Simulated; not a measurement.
# MgAuSn3, PBE with spin-orbit coupling: a self-consistent calculation at fixed positions

Program: an electronic-structure code (development build), plane waves with its own PAW datasets. The cell is a known structure type with other elements put in, at an estimated volume. It was generated, and needn't be a real material.

## Input

Lengths are in Å, energies in eV and positions fractional. Keys for the starting density, mixing and convergence are left out.

```yaml
crystal:
  lattice:
    - [0.0, 4.651343, 0.0]
    - [4.651343, 0.0, 0.0]
    - [2.325671, 2.325671, -5.170656]
  atoms:
    - { symbol: Mg, position: [0.0, 0.0, 0.0] }
    - { symbol: Au, position: [0.35808, 0.35808, 0.28384] }
    - { symbol: Sn, position: [0.60039, 0.60039, 0.79922] }
    - { symbol: Sn, position: [0.24971, 0.74971, 0.50058] }
    - { symbol: Sn, position: [0.74971, 0.24971, 0.50058] }
kpoints:
  mp_grid: { grid: [4, 4, 4], shift: [0.0, 0.0, 0.5] }
magnetization:
  noncollinear: true
  spin_orbit: true
scf:
  occupations: { method: fermi_dirac }
hamiltonian:
  pseudopotentials: { kind: paw_fr }
  xc: pbe
basis:
  ecutwfc: 420
```

## Result

- Free energy: -33188.2547 eV per cell, -6637.6509 eV per atom (its zero depends on the PAW datasets)
- Energy extrapolated to zero smearing: -33188.2304 eV per cell
- Valence electrons: 71
- k-points at the start of the run: 64 (the crystal's symmetry wasn't imposed)
- Spin: spinor wavefunctions, with every site's spin moment under 0.01 μB

Electrons near each atom are the smooth valence density's integral over a sphere (radii in Å: Mg 1.40, Au 1.40, Sn 1.40). The spheres may overlap, only waves up to 11 Å⁻¹ are summed, and the values aren't ionic charges.

| Atom | Electrons |
|---|---|
| Mg 1 | 8.71 |
| Au 2 | 18.25 |
| Sn 3 | 12.54 |
| Sn 4 | 12.48 |
| Sn 5 | 12.48 |

Long-wave Fourier components of the smooth valence density, as its integral over the cell times exp(-iG·r), in electrons:

| h k l | d, Å | Re | Im |
|---|---|---|---|
| 0 0 1 | 5.171 | -14.0 | -4.72 |
| 0 1 0 | 4.242 | -9.60 | -5.36 |
| 1 0 0 | 4.242 | -9.60 | -5.36 |
| 0 1 1 | 4.242 | -9.60 | 5.36 |
| 1 0 1 | 4.242 | -9.60 | 5.36 |
| 1 -1 0 | 3.289 | 11.1 | 0.00 |
| 1 1 1 | 3.289 | 11.1 | 0.00 |
| 1 1 0 | 2.775 | 21.9 | 3.43 |
| 1 -1 1 | 2.775 | 21.9 | -3.43 |
| 1 -1 -1 | 2.775 | 21.9 | 3.43 |
| 1 1 2 | 2.775 | 21.9 | -3.43 |
| 0 1 -1 | 2.769 | 18.9 | 2.34 |
| 1 0 -1 | 2.769 | 18.9 | 2.34 |
| 0 1 2 | 2.769 | 18.9 | -2.34 |

This state isn't known to be the ground state.
